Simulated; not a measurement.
# NiMn3N, PBE: a self-consistent calculation at fixed positions

Program: an electronic-structure code (development build), plane waves with its own PAW datasets. The cell matches entry 1009044 of the Crystallography Open Database, at 1.026 times its volume per atom.

## Input

Lengths are in Å, energies in eV and positions fractional. Keys for the starting density, mixing and convergence are left out.

```yaml
crystal:
  lattice:
    - [3.919306, 0.0, 0.0]
    - [0.0, 3.919306, 0.0]
    - [0.0, 0.0, 3.919306]
  atoms:
    - { symbol: Ni, position: [0.0, 0.0, 0.0] }
    - { symbol: Mn, position: [0.0, 0.5, 0.5] }
    - { symbol: Mn, position: [0.5, 0.0, 0.5] }
    - { symbol: Mn, position: [0.5, 0.5, 0.0] }
    - { symbol: "N", position: [0.5, 0.5, 0.5] }
kpoints:
  mp_grid: { grid: [5, 5, 5], shift: [0.5, 0.5, 0.5] }
magnetization:
  spin_polarized: false
scf:
  occupations: { method: fermi_dirac }
  lower_state_search: "off"
hamiltonian:
  pseudopotentials: { kind: paw }
  xc: pbe
basis:
  ecutwfc: 420
```

## Result

- Free energy: -17919.6828 eV per cell, -3583.9366 eV per atom (its zero depends on the PAW datasets)
- Energy extrapolated to zero smearing: -17919.5269 eV per cell
- Valence electrons: 68
- k-points at the start of the run: 10
- Spin: not polarised

Electrons near each atom are the smooth valence density's integral over a sphere (radii in Å: Ni 1.38, Mn 1.40, N 1.02). The spheres may overlap, only waves up to 11 Å⁻¹ are summed, and the values aren't ionic charges.

| Atom | Electrons |
|---|---|
| Ni 1 | 17.42 |
| Mn 2 | 14.82 |
| Mn 3 | 14.82 |
| Mn 4 | 14.82 |
| N 5 | 5.13 |

Long-wave Fourier components of the smooth valence density, as its integral over the cell times exp(-iG·r), in electrons:

| h k l | d, Å | Re | Im |
|---|---|---|---|
| 0 0 1 | 3.919 | -0.64 | 0.00 |
| 0 1 0 | 3.919 | -0.64 | 0.00 |
| 1 0 0 | 3.919 | -0.64 | 0.00 |
| 0 1 1 | 2.771 | 6.25 | 0.00 |
| 0 1 -1 | 2.771 | 6.25 | 0.00 |
| 1 0 1 | 2.771 | 6.25 | 0.00 |
| 1 0 -1 | 2.771 | 6.25 | 0.00 |
| 1 1 0 | 2.771 | 6.25 | 0.00 |
| 1 -1 0 | 2.771 | 6.25 | 0.00 |
| 1 1 1 | 2.263 | 34.1 | 0.00 |
| 1 1 -1 | 2.263 | 34.1 | 0.00 |
| 1 -1 1 | 2.263 | 34.1 | 0.00 |
| 1 -1 -1 | 2.263 | 34.1 | 0.00 |
| 0 0 2 | 1.960 | 34.2 | 0.00 |

This state isn't known to be the ground state.
